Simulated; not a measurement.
# BaAlGeCl, a composed functional: a self-consistent calculation at fixed positions

Program: an electronic-structure code (development build), plane waves with its own PAW datasets. The cell is a known structure type with other elements put in, then strained and with its atoms displaced. It was generated, and needn't be a real material.

## Input

Lengths are in Å, energies in eV and positions fractional. Keys for the starting density, mixing and convergence are left out.

```yaml
crystal:
  lattice:
    - [2.350258, 4.002003, -0.01162]
    - [-2.30388, 3.975226, 0.010632]
    - [-0.026714, -0.000685, 5.606217]
  atoms:
    - { symbol: Ba, position: [0.993526, 0.003629, 0.988764] }
    - { symbol: Al, position: [0.683844, 0.651996, 0.528097] }
    - { symbol: Ge, position: [0.349622, 0.313528, 0.454018] }
    - { symbol: Cl, position: [0.663223, 0.660672, 0.875995] }
kpoints:
  mp_grid: { grid: [5, 5, 3], shift: [0.0, 0.5, 0.0] }
magnetization:
  spin_polarized: false
scf:
  occupations: { method: fermi_dirac, width: 0.1478 }
  lower_state_search: "off"
hamiltonian:
  pseudopotentials: { kind: paw }
  xc:
    exchange: { pbe: { weight: 1.0, kappa: 0.843, mu: 0.2574 } }
    correlation: lyp
basis:
  ecutwfc: 420
```

## Result

- Free energy: -11930.4868 eV per cell, -2982.6217 eV per atom (its zero depends on the PAW datasets)
- Energy extrapolated to zero smearing: -11930.4670 eV per cell
- Valence electrons: 34
- k-points at the start of the run: 38
- Spin: not polarised

Electrons near each atom are the smooth valence density's integral over a sphere (radii in Å: Ba 1.40, Al 1.40, Ge 1.40, Cl 1.28). The spheres may overlap, only waves up to 11 Å⁻¹ are summed, and the values aren't ionic charges.

| Atom | Electrons |
|---|---|
| Ba 1 | 7.46 |
| Al 2 | 2.52 |
| Ge 3 | 12.89 |
| Cl 4 | 6.61 |

Long-wave Fourier components of the smooth valence density, as its integral over the cell times exp(-iG·r), in electrons:

| h k l | d, Å | Re | Im |
|---|---|---|---|
| 0 0 1 | 5.606 | -2.78 | 1.23 |
| 1 0 0 | 4.040 | -4.37 | -3.83 |
| 0 1 0 | 4.000 | -2.42 | -5.60 |
| 1 1 0 | 3.988 | -3.41 | 4.54 |
| 1 0 -1 | 3.291 | 13.5 | 9.38 |
| 0 1 1 | 3.268 | 1.55 | 10.6 |
| 1 0 1 | 3.265 | 3.65 | 10.4 |
| 1 1 -1 | 3.250 | 3.04 | -10.7 |
| 1 1 1 | 3.250 | 13.1 | -9.67 |
| 0 1 -1 | 3.244 | 11.7 | 10.8 |
| 0 0 2 | 2.803 | 11.1 | 8.59 |
| 1 -1 0 | 2.327 | 12.1 | -1.77 |
| 2 1 0 | 2.320 | 12.2 | -0.37 |
| 1 0 -2 | 2.312 | -3.75 | -1.89 |

This state isn't known to be the ground state.
